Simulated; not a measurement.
# Ge3Si, PBE: a self-consistent calculation at fixed positions

Program: an electronic-structure code (development build), plane waves with its own PAW datasets. The cell is a known structure type with other elements put in, at an estimated volume. It was generated, and needn't be a real material.

## Input

Lengths are in Å, energies in eV and positions fractional. Keys for the starting density, mixing and convergence are left out.

```yaml
crystal:
  lattice:
    - [4.016703, 0.0, 0.0]
    - [0.0, 4.016703, 0.0]
    - [0.0, 0.0, 4.016703]
  atoms:
    - { symbol: Ge, position: [0.0, 0.5, 0.5] }
    - { symbol: Ge, position: [0.5, 0.0, 0.5] }
    - { symbol: Ge, position: [0.5, 0.5, 0.0] }
    - { symbol: Si, position: [0.0, 0.0, 0.0] }
kpoints:
  mp_grid: { grid: [5, 5, 5], shift: [0.0, 0.0, 0.0] }
magnetization:
  spin_polarized: false
scf:
  occupations: { method: methfessel_paxton, width: 0.0504 }
  lower_state_search: "off"
hamiltonian:
  pseudopotentials: { kind: paw }
  xc: pbe
basis:
  ecutwfc: 420
```

## Result

- Free energy: -13518.7715 eV per cell, -3379.6929 eV per atom (its zero depends on the PAW datasets)
- Energy extrapolated to zero smearing: -13518.7708 eV per cell
- Valence electrons: 46
- k-points at the start of the run: 10
- Spin: not polarised

Electrons near each atom are the smooth valence density's integral over a sphere (radii in Å: Ge 1.40, Si 1.40). The spheres may overlap, only waves up to 11 Å⁻¹ are summed, and the values aren't ionic charges.

| Atom | Electrons |
|---|---|
| Ge 1 | 12.82 |
| Ge 2 | 12.82 |
| Ge 3 | 12.82 |
| Si 4 | 3.11 |

Long-wave Fourier components of the smooth valence density, as its integral over the cell times exp(-iG·r), in electrons:

| h k l | d, Å | Re | Im |
|---|---|---|---|
| 0 0 1 | 4.017 | -9.15 | 0.00 |
| 0 1 0 | 4.017 | -9.15 | 0.00 |
| 1 0 0 | 4.017 | -9.15 | 0.00 |
| 0 1 1 | 2.840 | -8.48 | 0.00 |
| 0 1 -1 | 2.840 | -8.48 | 0.00 |
| 1 0 1 | 2.840 | -8.48 | 0.00 |
| 1 0 -1 | 2.840 | -8.48 | 0.00 |
| 1 1 0 | 2.840 | -8.48 | 0.00 |
| 1 -1 0 | 2.840 | -8.48 | 0.00 |
| 1 1 1 | 2.319 | 24.7 | 0.00 |
| 1 1 -1 | 2.319 | 24.7 | 0.00 |
| 1 -1 1 | 2.319 | 24.7 | 0.00 |
| 1 -1 -1 | 2.319 | 24.7 | 0.00 |
| 0 0 2 | 2.008 | 21.9 | 0.00 |

This state isn't known to be the ground state.
